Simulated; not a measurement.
# Se4In2Cd, PBE: a self-consistent calculation at fixed positions

Program: an electronic-structure code (development build), plane waves with its own PAW datasets. The cell is a known structure type with other elements put in, then strained and with its atoms displaced. It was generated, and needn't be a real material.

## Input

Lengths are in Å, energies in eV and positions fractional. Keys for the starting density, mixing and convergence are left out.

```yaml
crystal:
  lattice:
    - [-0.064036, 5.695509, -0.032951]
    - [5.779837, -0.064036, 0.013085]
    - [2.844818, 2.848682, -5.82776]
  atoms:
    - { symbol: Se, position: [0.324272, 0.384136, 0.753503], spin: 0.1429 }
    - { symbol: Se, position: [0.577794, 0.088344, 0.251304], spin: 0.1429 }
    - { symbol: Se, position: [0.880247, 0.832204, 0.759289], spin: 0.1429 }
    - { symbol: Se, position: [0.115127, 0.644211, 0.271646], spin: 0.1429 }
    - { symbol: In, position: [0.74063, 0.266608, 0.489377], spin: 0.1429 }
    - { symbol: Cd, position: [0.030495, 0.994475, 0.996839], spin: 0.1429 }
    - { symbol: In, position: [0.51218, 0.495872, 0.992513], spin: 0.1429 }
kpoints:
  mp_grid: { grid: [4, 4, 3], shift: [0.0, 0.5, 0.5] }
magnetization:
  spin_polarized: true
scf:
  occupations: { method: fermi_dirac, width: 0.0244 }
hamiltonian:
  pseudopotentials: { kind: paw }
  xc: pbe
basis:
  ecutwfc: 420
total_charge: 1.0
```

## Result

- Free energy: -41336.0956 eV per cell, -5905.1565 eV per atom (its zero depends on the PAW datasets)
- Energy extrapolated to zero smearing: -41336.0906 eV per cell
- Valence electrons: 109
- k-points at the start of the run: 24
- Spin: collinear, with every site's spin moment under 0.01 μB

Electrons near each atom are the smooth valence density's integral over a sphere (radii in Å: Se 1.40, In 1.40, Cd 1.40). The spheres may overlap, only waves up to 11 Å⁻¹ are summed, and the values aren't ionic charges.

| Atom | Electrons |
|---|---|
| Se 1 | 15.09 |
| Se 2 | 14.91 |
| Se 3 | 15.02 |
| Se 4 | 15.02 |
| In 5 | 11.36 |
| Cd 6 | 19.01 |
| In 7 | 11.61 |

Long-wave Fourier components of the smooth valence density, as its integral over the cell times exp(-iG·r), in electrons:

| h k l | d, Å | Re | Im |
|---|---|---|---|
| 0 0 1 | 5.817 | 16.8 | 0.25 |
| 0 1 0 | 5.184 | 5.36 | -3.56 |
| 0 1 1 | 5.167 | 9.02 | 2.79 |
| 1 0 1 | 5.138 | 7.27 | -5.61 |
| 1 0 0 | 5.092 | 7.84 | 2.29 |
| 1 -1 0 | 4.102 | 14.2 | -8.32 |
| 1 1 1 | 4.011 | 14.1 | -3.81 |
| 1 -1 1 | 3.370 | 29.2 | 43.6 |
| 1 -1 -1 | 3.335 | 36.4 | -48.5 |
| 1 1 2 | 3.310 | 36.2 | -44.4 |
| 1 1 0 | 3.295 | 19.4 | 40.8 |
| 0 1 -1 | 3.227 | 7.94 | 12.9 |
| 1 0 2 | 3.223 | 4.60 | 12.7 |
| 0 1 2 | 3.214 | 3.25 | -14.1 |

This state isn't known to be the ground state.
